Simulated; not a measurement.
# Ru2LaSi2, PBE0: a self-consistent calculation at fixed positions

Program: an electronic-structure code (development build), plane waves with its own PAW datasets. The cell is a known structure type with other elements put in, at an estimated volume. It was generated, and needn't be a real material.

## Input

Lengths are in Å, energies in eV and positions fractional. Keys for the starting density, mixing and convergence are left out.

```yaml
crystal:
  lattice:
    - [0.0, 4.060149, 0.0]
    - [4.060149, 0.0, 0.0]
    - [2.030074, 2.030074, -4.995709]
  atoms:
    - { symbol: Ru, position: [0.75, 0.25, 0.5], spin: 2.0 }
    - { symbol: Ru, position: [0.25, 0.75, 0.5], spin: 2.0 }
    - { symbol: La, position: [0.0, 0.0, 0.0], spin: 0.0 }
    - { symbol: Si, position: [0.375, 0.375, 0.25], spin: 0.0 }
    - { symbol: Si, position: [0.625, 0.625, 0.75], spin: 0.0 }
kpoints:
  mp_grid: { grid: [3, 3, 2], shift: [0, 0, 0] }
magnetization:
  spin_polarized: true
scf:
  occupations: { method: fermi_dirac }
hamiltonian:
  pseudopotentials: { kind: paw }
  xc: pbe0
basis:
  ecutwfc: 420
```

## Result

The hybrid ran on the mesh above. Its free energy and density were then corrected to a 5×5×4 mesh, by adding the change that a PBE run showed between the two meshes.

- Free energy: -19290.7025 eV per cell, -3858.1405 eV per atom (its zero depends on the PAW datasets)
- Valence electrons: 51
- k-points at the start of the run: 8
- Spin: collinear
- Total spin moment of the cell: about 0.3 μB

Electrons near each atom are the smooth valence density's integral over a sphere (radii in Å: Ru 1.40, La 1.40, Si 1.40). The spheres may overlap, only waves up to 11 Å⁻¹ are summed, and the values aren't ionic charges. The spin moments are the program's own, from other spheres that don't overlap.

| Atom | Electrons | Spin moment, μB |
|---|---|---|
| Ru 1 | 15.55 | 0.10 |
| Ru 2 | 15.55 | 0.10 |
| La 3 | 8.27 | 0.03 |
| Si 4 | 4.04 | 0.00 |
| Si 5 | 4.04 | 0.00 |

Long-wave Fourier components of the smooth valence density, as its integral over the cell times exp(-iG·r), in electrons:

| h k l | d, Å | Re | Im |
|---|---|---|---|
| 0 0 1 | 4.996 | -19.2 | 0.00 |
| 0 1 1 | 3.761 | 3.03 | 0.00 |
| 1 0 1 | 3.761 | 3.03 | 0.00 |
| 0 1 0 | 3.761 | 3.04 | 0.00 |
| 1 0 0 | 3.761 | 3.04 | 0.00 |
| 1 1 1 | 2.871 | -13.0 | 0.00 |
| 1 -1 0 | 2.871 | -13.0 | 0.00 |
| 0 1 2 | 2.575 | 3.85 | 0.00 |
| 0 1 -1 | 2.575 | 3.86 | 0.00 |
| 1 0 2 | 2.575 | 3.85 | 0.00 |
| 1 0 -1 | 2.575 | 3.86 | 0.00 |
| 0 0 2 | 2.498 | 17.3 | 0.00 |
| 1 1 2 | 2.489 | 18.5 | 0.00 |
| 1 -1 1 | 2.489 | 18.5 | 0.00 |

This state isn't known to be the ground state.
